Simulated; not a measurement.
# Ge2ThRu2, r2SCAN: a self-consistent calculation at fixed positions

Program: an electronic-structure code (development build), plane waves with its own PAW datasets. The cell is a known structure type with other elements put in, at an estimated volume. It was generated, and needn't be a real material.

## Input

Lengths are in Å, energies in eV and positions fractional. Keys for the starting density, mixing and convergence are left out.

```yaml
crystal:
  lattice:
    - [0.0, 4.324349, 0.0]
    - [4.324349, 0.0, 0.0]
    - [2.162175, 2.162175, -5.045074]
  atoms:
    - { symbol: Ge, position: [0.375, 0.375, 0.25] }
    - { symbol: Ge, position: [0.625, 0.625, 0.75] }
    - { symbol: Th, position: [0.0, 0.0, 0.0] }
    - { symbol: Ru, position: [0.75, 0.25, 0.5] }
    - { symbol: Ru, position: [0.25, 0.75, 0.5] }
kpoints:
  mp_grid: { grid: [5, 5, 4], shift: [0.0, 0.0, 0.0] }
magnetization:
  spin_polarized: false
scf:
  occupations: { method: fermi_dirac, width: 0.0329 }
  lower_state_search: "off"
hamiltonian:
  pseudopotentials: { kind: paw }
  xc: r2scan
basis:
  ecutwfc: 500
```

## Result

- Free energy: -33635.3327 eV per cell, -6727.0665 eV per atom (its zero depends on the PAW datasets)
- Energy extrapolated to zero smearing: -33635.3289 eV per cell
- Valence electrons: 72
- k-points at the start of the run: 33
- Spin: not polarised

Electrons near each atom are the smooth valence density's integral over a sphere (radii in Å: Ge 1.40, Th 1.40, Ru 1.40). The spheres may overlap, only waves up to 11 Å⁻¹ are summed, and the values aren't ionic charges.

| Atom | Electrons |
|---|---|
| Ge 1 | 13.39 |
| Ge 2 | 13.39 |
| Th 3 | 8.44 |
| Ru 4 | 15.27 |
| Ru 5 | 15.27 |

Long-wave Fourier components of the smooth valence density, as its integral over the cell times exp(-iG·r), in electrons:

| h k l | d, Å | Re | Im |
|---|---|---|---|
| 0 0 1 | 5.045 | -18.9 | 0.00 |
| 0 1 0 | 3.975 | -9.73 | 0.00 |
| 1 0 0 | 3.975 | -9.73 | 0.00 |
| 0 1 1 | 3.975 | -9.72 | 0.00 |
| 1 0 1 | 3.975 | -9.72 | 0.00 |
| 1 1 1 | 3.058 | 3.72 | 0.00 |
| 1 -1 0 | 3.058 | 3.72 | 0.00 |
| 0 1 2 | 2.655 | 15.5 | 0.00 |
| 0 1 -1 | 2.655 | 15.5 | 0.00 |
| 1 0 2 | 2.655 | 15.5 | 0.00 |
| 1 0 -1 | 2.655 | 15.5 | 0.00 |
| 1 1 0 | 2.615 | 19.5 | 0.00 |
| 1 1 2 | 2.615 | 19.5 | 0.00 |
| 1 -1 1 | 2.615 | 19.5 | 0.00 |

This state isn't known to be the ground state.
